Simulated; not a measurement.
# YTe, r2SCAN: a self-consistent calculation at fixed positions

Program: an electronic-structure code (development build), plane waves with its own PAW datasets. The cell is a slab in vacuum. It was generated, and needn't be a real material.

## Input

Lengths are in Å, energies in eV and positions fractional. Keys for the starting density, mixing and convergence are left out.

```yaml
crystal:
  lattice:
    - [4.301708, 0.0, 0.0]
    - [-2.144299, 3.775332, 0.0]
    - [0.0, 0.0, 18.64094275]
  atoms:
    - { symbol: "Y", position: [0.075994, 0.922129, 0.45598552] }
    - { symbol: Te, position: [0.775757, 0.259409, 0.54401448] }
kpoints:
  mp_grid: { grid: [5, 5, 1], shift: [0.0, 0.0, 0.0] }
magnetization:
  spin_polarized: false
scf:
  occupations: { method: gaussian, width: 0.0739 }
  lower_state_search: "off"
hamiltonian:
  pseudopotentials: { kind: paw }
  xc: r2scan
efield:
  axis: 3
  dipole_correction: true
basis:
  ecutwfc: 500
```

## Result

- Free energy: -10855.4979 eV per cell, -5427.7489 eV per atom (its zero depends on the PAW datasets)
- Energy extrapolated to zero smearing: -10855.4869 eV per cell
- Valence electrons: 27
- k-points at the start of the run: 13
- Spin: not polarised

Electrons near each atom are the smooth valence density's integral over a sphere (radii in Å: Y 1.40, Te 1.40). The spheres may overlap, only waves up to 11 Å⁻¹ are summed, and the values aren't ionic charges.

| Atom | Electrons |
|---|---|
| Y 1 | 8.72 |
| Te 2 | 14.20 |

Long-wave Fourier components of the smooth valence density, as its integral over the cell times exp(-iG·r), in electrons:

| h k l | d, Å | Re | Im |
|---|---|---|---|
| 0 0 1 | 18.641 | -25.4 | 1.40 |
| 0 0 2 | 9.320 | 21.2 | -2.77 |
| 0 0 3 | 6.214 | -15.4 | 3.89 |
| 0 0 4 | 4.660 | 9.22 | -4.51 |
| 0 1 0 | 3.775 | 4.94 | -8.21 |
| 1 0 0 | 3.740 | 7.43 | 8.11 |
| 1 -1 0 | 3.735 | -7.49 | -4.02 |
| 0 0 5 | 3.728 | -3.55 | 4.57 |
| 0 1 1 | 3.700 | -0.92 | 6.17 |
| 0 1 -1 | 3.700 | -8.48 | 9.45 |
| 1 0 1 | 3.667 | -10.8 | -8.70 |
| 1 0 -1 | 3.667 | -3.34 | -6.71 |
| 1 -1 1 | 3.662 | 5.47 | -0.07 |
| 1 -1 -1 | 3.662 | 8.78 | 7.72 |

This state isn't known to be the ground state.
